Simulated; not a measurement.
# Cl12Cu2Al2, a composed functional: a self-consistent calculation at fixed positions

Program: an electronic-structure code (development build), plane waves with its own PAW datasets. The cell is a slab in vacuum. It was generated, and needn't be a real material.

## Input

Lengths are in Å, energies in eV and positions fractional. Keys for the starting density, mixing and convergence are left out.

```yaml
crystal:
  lattice:
    - [10.143803, 0.0, 0.0]
    - [-0.088092, 7.953721, 0.0]
    - [0.0, 0.0, 20.94682069]
  atoms:
    - { symbol: Cl, position: [0.370325, 0.909239, 0.43122718] }
    - { symbol: Cl, position: [0.855074, 0.6747, 0.56527488] }
    - { symbol: Cl, position: [0.102246, 0.366496, 0.44894897] }
    - { symbol: Cl, position: [0.589413, 0.209059, 0.55023116] }
    - { symbol: Cl, position: [0.477701, 0.482306, 0.47399359] }
    - { symbol: Cl, position: [0.968597, 0.05808, 0.52706988] }
    - { symbol: Cu, position: [0.255168, 0.096574, 0.43911622], spin: 1.0 }
    - { symbol: Cu, position: [0.744828, 0.464795, 0.57419578], spin: 1.0 }
    - { symbol: Cl, position: [0.247711, 0.140257, 0.56451681] }
    - { symbol: Cl, position: [0.778893, 0.439453, 0.4445708] }
    - { symbol: Cl, position: [0.042542, 0.743648, 0.41787421] }
    - { symbol: Cl, position: [0.55023, 0.78354, 0.58532122] }
    - { symbol: Al, position: [0.081883, 0.133028, 0.5942105] }
    - { symbol: Al, position: [0.607636, 0.411712, 0.40578951] }
    - { symbol: Cl, position: [0.200615, 0.682931, 0.55632596] }
    - { symbol: Cl, position: [0.724416, 0.88386, 0.46079081] }
kpoints:
  mp_grid: { grid: [2, 3, 1], shift: [0.5, 0.5, 0.0] }
magnetization:
  spin_polarized: true
scf:
  occupations: { method: gaussian, width: 0.0127 }
hamiltonian:
  pseudopotentials: { kind: paw }
  xc: { exchange: { rpw86: 0.84, rpbe: 0.16 }, correlation: vwn5 }
efield:
  axis: 3
  dipole_correction: true
  amplitude: -0.015
basis:
  ecutwfc: 420
```

## Result

- Free energy: -27823.9835 eV per cell, -1738.9990 eV per atom (its zero depends on the PAW datasets)
- Energy extrapolated to zero smearing: -27823.9816 eV per cell
- Valence electrons: 128
- k-points at the start of the run: 3
- Spin: collinear
- Total spin moment of the cell: about 4.0 μB

Electrons near each atom are the smooth valence density's integral over a sphere (radii in Å: Cl 1.28, Cu 1.40, Al 1.40). The spheres may overlap, only waves up to 11 Å⁻¹ are summed, and the values aren't ionic charges. The spin moments are the program's own, from other spheres that don't overlap.

| Atom | Electrons | Spin moment, μB |
|---|---|---|
| Cl 1 | 6.38 | 0.12 |
| Cl 2 | 6.24 | 0.20 |
| Cl 3 | 6.05 | 0.27 |
| Cl 4 | 6.06 | 0.26 |
| Cl 5 | 6.25 | 0.02 |
| Cl 6 | 6.34 | 0.00 |
| Cu 7 | 18.58 | 0.22 |
| Cu 8 | 18.37 | 0.25 |
| Cl 9 | 6.42 | 0.00 |
| Cl 10 | 6.34 | -0.01 |
| Cl 11 | 5.92 | 0.71 |
| Cl 12 | 5.93 | 0.68 |
| Al 13 | 3.30 | -0.02 |
| Al 14 | 2.66 | -0.06 |
| Cl 15 | 5.94 | 0.65 |
| Cl 16 | 5.94 | 0.69 |

Long-wave Fourier components of the smooth valence density, as its integral over the cell times exp(-iG·r), in electrons:

| h k l | d, Å | Re | Im |
|---|---|---|---|
| 0 0 1 | 20.947 | -116 | 2.50 |
| 0 0 2 | 10.473 | 85.5 | -3.72 |
| 1 0 0 | 10.143 | 0.46 | 1.01 |
| 1 0 1 | 9.129 | -14.3 | -2.39 |
| 1 0 -1 | 9.129 | 13.3 | 1.11 |
| 0 1 0 | 7.954 | -2.33 | -5.94 |
| 0 1 1 | 7.436 | -0.19 | -2.64 |
| 0 1 -1 | 7.436 | 3.57 | 15.2 |
| 1 0 2 | 7.286 | 25.1 | 2.38 |
| 1 0 -2 | 7.286 | -24.1 | -2.99 |
| 0 0 3 | 6.982 | -44.2 | 2.94 |
| 0 1 2 | 6.334 | 3.50 | 9.09 |
| 0 1 -2 | 6.334 | -3.46 | -23.1 |
| 1 -1 0 | 6.293 | 8.65 | -37.4 |

This state isn't known to be the ground state.
